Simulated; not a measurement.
# Se6Gd2Ba2Pd2, PBE: a self-consistent calculation at fixed positions

Program: an electronic-structure code (development build), plane waves with its own PAW datasets. The cell is a known structure type with other elements put in, then strained and with its atoms displaced. It was generated, and needn't be a real material.

## Input

Lengths are in Å, energies in eV and positions fractional. Keys for the starting density, mixing and convergence are left out.

```yaml
crystal:
  lattice:
    - [3.820171, -0.002298, -0.041437]
    - [1.913914, -7.007672, -0.105491]
    - [0.104842, -0.12873, -10.836613]
  atoms:
    - { symbol: Se, position: [0.381652, 0.279527, 0.945334] }
    - { symbol: Se, position: [0.63398, 0.726879, 0.447513] }
    - { symbol: Se, position: [0.648732, 0.714475, 0.049387] }
    - { symbol: Se, position: [0.378136, 0.276929, 0.54679] }
    - { symbol: Gd, position: [0.003326, 0.001709, 0.998876] }
    - { symbol: Gd, position: [0.008133, 0.008719, 0.500551] }
    - { symbol: Ba, position: [0.74148, 0.501447, 0.752416] }
    - { symbol: Ba, position: [0.252789, 0.500141, 0.24774] }
    - { symbol: Se, position: [0.064192, 0.843272, 0.748651] }
    - { symbol: Se, position: [0.931997, 0.147602, 0.250746] }
    - { symbol: Pd, position: [0.463882, 0.063407, 0.752305] }
    - { symbol: Pd, position: [0.527192, 0.932596, 0.249354] }
kpoints:
  mp_grid: { grid: [5, 3, 2], shift: [0.5, 0.5, 0.5] }
magnetization:
  spin_polarized: false
scf:
  occupations: { method: fermi_dirac }
  lower_state_search: "off"
hamiltonian:
  pseudopotentials: { kind: paw }
  xc: pbe
basis:
  ecutwfc: 420
```

## Result

- Free energy: -77326.7957 eV per cell, -6443.8996 eV per atom (its zero depends on the PAW datasets)
- Energy extrapolated to zero smearing: -77325.9765 eV per cell
- Valence electrons: 188
- k-points at the start of the run: 15
- Spin: not polarised

Electrons near each atom are the smooth valence density's integral over a sphere (radii in Å: Se 1.40, Gd 1.40, Ba 1.40, Pd 1.40). The spheres may overlap, only waves up to 11 Å⁻¹ are summed, and the values aren't ionic charges.

| Atom | Electrons |
|---|---|
| Se 1 | 15.15 |
| Se 2 | 15.12 |
| Se 3 | 15.11 |
| Se 4 | 15.14 |
| Gd 5 | 15.90 |
| Gd 6 | 15.95 |
| Ba 7 | 7.41 |
| Ba 8 | 7.41 |
| Se 9 | 15.25 |
| Se 10 | 15.27 |
| Pd 11 | 17.38 |
| Pd 12 | 17.40 |

Long-wave Fourier components of the smooth valence density, as its integral over the cell times exp(-iG·r), in electrons:

| h k l | d, Å | Re | Im |
|---|---|---|---|
| 0 0 1 | 10.832 | 0.24 | 0.14 |
| 0 1 0 | 7.005 | 52.7 | -0.14 |
| 0 1 1 | 5.948 | 5.78 | 0.42 |
| 0 1 -1 | 5.819 | -8.29 | 1.01 |
| 0 0 2 | 5.416 | 1.97 | 1.90 |
| 0 1 2 | 4.335 | -10.0 | -1.24 |
| 0 1 -2 | 4.236 | -12.1 | -2.28 |
| 1 1 0 | 3.686 | -9.68 | -0.03 |
| 1 0 0 | 3.684 | -13.0 | 0.85 |
| 0 0 3 | 3.611 | -1.59 | 0.28 |
| 1 1 1 | 3.518 | -21.1 | 1.31 |
| 1 0 1 | 3.502 | 17.3 | 0.90 |
| 0 2 0 | 3.502 | -2.77 | -1.96 |
| 1 0 -1 | 3.474 | -16.6 | 1.87 |

This state isn't known to be the ground state.
